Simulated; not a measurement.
# Na6Sc2O6, PBE: a self-consistent calculation at fixed positions

Program: an electronic-structure code (development build), plane waves with its own PAW datasets. The cell is a known structure type with other elements put in, at an estimated volume. It was generated, and needn't be a real material.

## Input

Lengths are in Å, energies in eV and positions fractional. Keys for the starting density, mixing and convergence are left out.

```yaml
crystal:
  lattice:
    - [5.948541, 0.0, 0.0]
    - [0.507781, 6.089015, 0.0]
    - [0.082893, 2.834895, 5.945533]
  atoms:
    - { symbol: Na, position: [0.4366, 0.2585, 0.7445] }
    - { symbol: Na, position: [0.5634, 0.7415, 0.2555] }
    - { symbol: Sc, position: [0.359, 0.1907, 0.3115] }
    - { symbol: Sc, position: [0.641, 0.8093, 0.6885] }
    - { symbol: Na, position: [0.8556, 0.2345, 0.0237] }
    - { symbol: Na, position: [0.1444, 0.7655, 0.9763] }
    - { symbol: O, position: [0.3075, 0.923, 0.6242] }
    - { symbol: O, position: [0.6925, 0.077, 0.3758] }
    - { symbol: O, position: [0.2556, 0.47, 0.3429] }
    - { symbol: O, position: [0.7444, 0.53, 0.6571] }
    - { symbol: O, position: [0.246, 0.1008, 0.0995] }
    - { symbol: O, position: [0.754, 0.8992, 0.9005] }
    - { symbol: Na, position: [0.0629, 0.7683, 0.4444] }
    - { symbol: Na, position: [0.9371, 0.2317, 0.5556] }
kpoints:
  mp_grid: { grid: [3, 4, 3], shift: [0.5, 0.0, 0.0] }
magnetization:
  spin_polarized: false
scf:
  occupations: { method: cold, width: 0.1534 }
  lower_state_search: "off"
hamiltonian:
  pseudopotentials: { kind: paw }
  xc: pbe
basis:
  ecutwfc: 420
```

## Result

- Free energy: -16608.4752 eV per cell, -1186.3197 eV per atom (its zero depends on the PAW datasets)
- Energy extrapolated to zero smearing: -16608.4752 eV per cell
- Valence electrons: 112
- k-points at the start of the run: 19
- Spin: not polarised

Electrons near each atom are the smooth valence density's integral over a sphere (radii in Å: Na 1.40, Sc 1.40, O 0.95). The spheres may overlap, only waves up to 11 Å⁻¹ are summed, and the values aren't ionic charges.

| Atom | Electrons |
|---|---|
| Na 1 | 8.31 |
| Na 2 | 8.31 |
| Sc 3 | 10.76 |
| Sc 4 | 10.76 |
| Na 5 | 8.37 |
| Na 6 | 8.37 |
| O 7 | 5.69 |
| O 8 | 5.69 |
| O 9 | 5.68 |
| O 10 | 5.68 |
| O 11 | 5.67 |
| O 12 | 5.67 |
| Na 13 | 8.35 |
| Na 14 | 8.35 |

Long-wave Fourier components of the smooth valence density, as its integral over the cell times exp(-iG·r), in electrons:

| h k l | d, Å | Re | Im |
|---|---|---|---|
| 0 0 1 | 5.946 | -11.9 | 0.00 |
| 1 0 0 | 5.926 | -5.81 | 0.00 |
| 0 1 0 | 5.496 | 17.3 | 0.00 |
| 0 1 1 | 5.341 | -1.81 | 0.00 |
| 1 0 -1 | 4.252 | 18.0 | 0.00 |
| 1 1 0 | 4.215 | -6.87 | 0.00 |
| 1 0 1 | 4.144 | -10.5 | 0.00 |
| 1 1 1 | 4.093 | 11.3 | 0.00 |
| 1 -1 0 | 3.867 | 0.05 | 0.00 |
| 1 -1 -1 | 3.853 | -6.43 | 0.00 |
| 0 1 -1 | 3.376 | 7.34 | 0.00 |
| 0 1 2 | 3.269 | 1.85 | 0.00 |
| 0 2 1 | 3.043 | -19.7 | 0.00 |
| 1 1 -1 | 3.022 | 1.67 | 0.00 |

This state isn't known to be the ground state.
